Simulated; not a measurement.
# AuLi3, a composed functional: a self-consistent calculation at fixed positions

Program: an electronic-structure code (development build), plane waves with its own PAW datasets. The cell is a known structure type with other elements put in, at an estimated volume. It was generated, and needn't be a real material.

## Input

Lengths are in Å, energies in eV and positions fractional. Keys for the starting density, mixing and convergence are left out.

```yaml
crystal:
  lattice:
    - [0.0, 3.124889, 3.124889]
    - [3.124889, 0.0, 3.124889]
    - [3.124889, 3.124889, 0.0]
  atoms:
    - { symbol: Au, position: [0.0, 0.0, 0.0] }
    - { symbol: Li, position: [0.5, 0.5, 0.5] }
    - { symbol: Li, position: [0.25, 0.25, 0.25] }
    - { symbol: Li, position: [0.75, 0.75, 0.75] }
kpoints:
  mp_grid: { grid: [3, 3, 3], shift: [0, 0, 0] }
magnetization:
  spin_polarized: false
scf:
  occupations: { method: fermi_dirac }
hamiltonian:
  pseudopotentials: { kind: paw }
  xc:
    exchange: hjs_pbesol
    correlation: pbesol
    exx: { coeff: 0.274, omega: 0.192 }
basis:
  ecutwfc: 420
```

## Result

The hybrid ran on the mesh above. Its free energy and density were then corrected to a 5×5×5 mesh, by adding the change that a PBEsol run showed between the two meshes.

- Free energy: -13662.7048 eV per cell, -3415.6762 eV per atom (its zero depends on the PAW datasets)
- Valence electrons: 28
- k-points at the start of the run: 4
- Spin: not polarised

Electrons near each atom are the smooth valence density's integral over a sphere (radii in Å: Au 1.40, Li 1.40). The spheres may overlap, only waves up to 11 Å⁻¹ are summed, and the values aren't ionic charges.

| Atom | Electrons |
|---|---|
| Au 1 | 17.85 |
| Li 2 | 2.63 |
| Li 3 | 2.83 |
| Li 4 | 2.83 |

Long-wave Fourier components of the smooth valence density, as its integral over the cell times exp(-iG·r), in electrons:

| h k l | d, Å | Re | Im |
|---|---|---|---|
| 0 0 1 | 3.608 | 11.5 | 0.00 |
| 0 1 0 | 3.608 | 11.5 | 0.00 |
| 1 0 0 | 3.608 | 11.5 | 0.00 |
| 1 1 1 | 3.608 | 11.5 | 0.00 |
| 0 1 1 | 3.125 | 10.2 | 0.00 |
| 1 0 1 | 3.125 | 10.2 | 0.00 |
| 1 1 0 | 3.125 | 10.2 | 0.00 |
| 0 1 -1 | 2.210 | 12.9 | 0.00 |
| 1 0 -1 | 2.210 | 12.9 | 0.00 |
| 1 1 2 | 2.210 | 12.9 | 0.00 |
| 1 2 1 | 2.210 | 12.9 | 0.00 |
| 1 -1 0 | 2.210 | 12.9 | 0.00 |
| 2 1 1 | 2.210 | 12.9 | 0.00 |
| 0 1 2 | 1.884 | 4.88 | 0.00 |

This state isn't known to be the ground state.
